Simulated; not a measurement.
# Li4Pb2Ge2S8, PBE: a self-consistent calculation at fixed positions

Program: an electronic-structure code (development build), plane waves with its own PAW datasets. The cell is a slab in vacuum. It was generated, and needn't be a real material.

## Input

Lengths are in Å, energies in eV and positions fractional. Keys for the starting density, mixing and convergence are left out.

```yaml
crystal:
  lattice:
    - [5.950323, 0.0, 0.0]
    - [-2.655406, -5.315805, 0.0]
    - [0.0, 0.0, 27.49808427]
  atoms:
    - { symbol: Li, position: [0.663986, 0.463372, 0.39277758] }
    - { symbol: Li, position: [0.210855, 0.852064, 0.57954093] }
    - { symbol: Li, position: [0.919511, 0.139135, 0.48567997] }
    - { symbol: Li, position: [0.551229, 0.644676, 0.65986152] }
    - { symbol: Pb, position: [0.26351, 0.809578, 0.42607139] }
    - { symbol: Pb, position: [0.878084, 0.215683, 0.61969708] }
    - { symbol: Ge, position: [0.963566, 0.081367, 0.34013848] }
    - { symbol: Ge, position: [0.549117, 0.439644, 0.53578715] }
    - { symbol: S, position: [0.213449, 0.239087, 0.41339648] }
    - { symbol: S, position: [0.820704, 0.704701, 0.60042386] }
    - { symbol: S, position: [0.60776, 0.021285, 0.35314439] }
    - { symbol: S, position: [0.221878, 0.487578, 0.53179475] }
    - { symbol: S, position: [0.905975, 0.647364, 0.34319783] }
    - { symbol: S, position: [0.523953, 0.146457, 0.52572771] }
    - { symbol: S, position: [0.751508, 0.711019, 0.47744836] }
    - { symbol: S, position: [0.424877, 0.186185, 0.64261065] }
kpoints:
  mp_grid: { grid: [4, 4, 1], shift: [0.0, 0.5, 0.0] }
magnetization:
  spin_polarized: false
scf:
  occupations: { method: fermi_dirac }
hamiltonian:
  pseudopotentials: { kind: paw }
  xc: pbe
basis:
  ecutwfc: 420
efield:
  axis: 3
  dipole_correction: true
```

## Result

- Free energy: -40441.2245 eV per cell, -2527.5765 eV per atom (its zero depends on the PAW datasets)
- Energy extrapolated to zero smearing: -40441.1396 eV per cell
- Valence electrons: 116
- k-points at the start of the run: 8
- Spin: not polarised

Electrons near each atom are the smooth valence density's integral over a sphere (radii in Å: Li 1.40, Pb 1.40, Ge 1.40, S 1.32). The spheres may overlap, only waves up to 11 Å⁻¹ are summed, and the values aren't ionic charges.

| Atom | Electrons |
|---|---|
| Li 1 | 3.28 |
| Li 2 | 3.03 |
| Li 3 | 2.85 |
| Li 4 | 2.68 |
| Pb 5 | 11.84 |
| Pb 6 | 11.84 |
| Ge 7 | 13.05 |
| Ge 8 | 14.34 |
| S 9 | 5.28 |
| S 10 | 5.37 |
| S 11 | 5.47 |
| S 12 | 5.46 |
| S 13 | 5.26 |
| S 14 | 6.23 |
| S 15 | 5.37 |
| S 16 | 5.22 |

Long-wave Fourier components of the smooth valence density, as its integral over the cell times exp(-iG·r), in electrons:

| h k l | d, Å | Re | Im |
|---|---|---|---|
| 0 0 1 | 27.498 | -91.1 | -6.93 |
| 0 0 2 | 13.749 | 35.0 | 4.42 |
| 0 0 3 | 9.166 | 12.9 | 6.43 |
| 0 0 4 | 6.875 | -26.1 | -15.2 |
| 0 0 5 | 5.500 | 9.44 | 13.5 |
| 1 0 0 | 5.323 | 1.78 | 8.48 |
| 0 1 0 | 5.316 | 4.56 | -10.4 |
| 1 0 1 | 5.226 | -0.51 | -15.2 |
| 1 0 -1 | 5.226 | 7.16 | 7.01 |
| 0 1 1 | 5.219 | 8.51 | -5.05 |
| 0 1 -1 | 5.219 | -6.34 | 18.2 |
| 1 -1 0 | 5.058 | 8.47 | -3.23 |
| 1 -1 1 | 4.974 | -3.33 | 3.10 |
| 1 -1 -1 | 4.974 | -9.10 | 7.33 |

This state isn't known to be the ground state.
